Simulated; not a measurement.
# Se4Cl4Hg6, a composed functional: a self-consistent calculation at fixed positions

Program: an electronic-structure code (development build), plane waves with its own PAW datasets. The cell is a crystal's, with a point defect. It was generated, and needn't be a real material.

## Input

Lengths are in Å, energies in eV and positions fractional. Keys for the starting density, mixing and convergence are left out.

```yaml
crystal:
  lattice:
    - [-4.623131, 4.689132, 4.645073]
    - [4.658227, -4.666083, 4.65712]
    - [4.646986, 4.689938, -4.622024]
  atoms:
    - { symbol: Se, position: [0.543604, 0.546237, 0.553471] }
    - { symbol: Se, position: [0.493627, 0.007404, 0.956888] }
    - { symbol: Se, position: [0.94714, 0.499705, 0.977233] }
    - { symbol: Se, position: [0.984314, 0.936486, 0.486104] }
    - { symbol: Cl, position: [0.027286, 0.003596, 0.045245] }
    - { symbol: Cl, position: [0.50166, 0.010853, 0.466852] }
    - { symbol: Hg, position: [0.467712, 0.489717, 0.992282] }
    - { symbol: Cl, position: [0.997173, 0.461917, 0.495474] }
    - { symbol: Hg, position: [0.255057, 0.570676, 0.297797] }
    - { symbol: Hg, position: [0.731386, 0.909342, 0.184298] }
    - { symbol: Hg, position: [0.314996, 0.265746, 0.552163] }
    - { symbol: Hg, position: [0.199561, 0.776879, 0.956891] }
    - { symbol: Cl, position: [0.581267, 0.322003, 0.268259] }
    - { symbol: Hg, position: [0.967759, 0.215416, 0.77006] }
kpoints:
  mp_grid: { grid: [3, 3, 3], shift: [0.0, 0.5, 0.0] }
magnetization:
  spin_polarized: false
scf:
  occupations: { method: fermi_dirac }
  lower_state_search: "off"
hamiltonian:
  pseudopotentials: { kind: paw }
  xc: { exchange: { pbe: 0.32, rpw86: 0.68 }, correlation: pbesol }
total_charge: 1
basis:
  ecutwfc: 420
```

## Result

- Free energy: -109682.5684 eV per cell, -7834.4692 eV per atom (its zero depends on the PAW datasets)
- Energy extrapolated to zero smearing: -109682.4611 eV per cell
- Valence electrons: 211
- k-points at the start of the run: 14
- Spin: not polarised

Electrons near each atom are the smooth valence density's integral over a sphere (radii in Å: Se 1.40, Cl 1.28, Hg 1.40). The spheres may overlap, only waves up to 11 Å⁻¹ are summed, and the values aren't ionic charges.

| Atom | Electrons |
|---|---|
| Se 1 | 14.84 |
| Se 2 | 14.77 |
| Se 3 | 14.94 |
| Se 4 | 14.82 |
| Cl 5 | 6.12 |
| Cl 6 | 6.10 |
| Hg 7 | 18.47 |
| Cl 8 | 6.05 |
| Hg 9 | 18.41 |
| Hg 10 | 18.50 |
| Hg 11 | 18.51 |
| Hg 12 | 18.54 |
| Cl 13 | 6.03 |
| Hg 14 | 18.48 |

Long-wave Fourier components of the smooth valence density, as its integral over the cell times exp(-iG·r), in electrons:

| h k l | d, Å | Re | Im |
|---|---|---|---|
| 0 0 1 | 6.622 | 15.5 | -4.00 |
| 1 0 0 | 6.621 | -3.63 | -21.9 |
| 0 1 0 | 6.603 | -10.7 | 0.22 |
| 1 -1 0 | 6.589 | 13.6 | 23.0 |
| 0 1 -1 | 6.588 | -24.7 | 23.5 |
| 1 0 -1 | 6.554 | -5.77 | -9.09 |
| 1 -1 1 | 4.689 | -32.5 | 0.29 |
| 1 -1 -1 | 4.652 | -52.3 | 0.59 |
| 1 1 -1 | 4.651 | -36.3 | -8.42 |
| 1 0 1 | 3.836 | 5.28 | 16.7 |
| 0 1 1 | 3.823 | 25.9 | 19.9 |
| 1 1 0 | 3.822 | 15.6 | 20.4 |
| 0 1 -2 | 3.814 | -0.21 | 16.8 |
| 2 -1 0 | 3.813 | -27.4 | 17.0 |

This state isn't known to be the ground state.
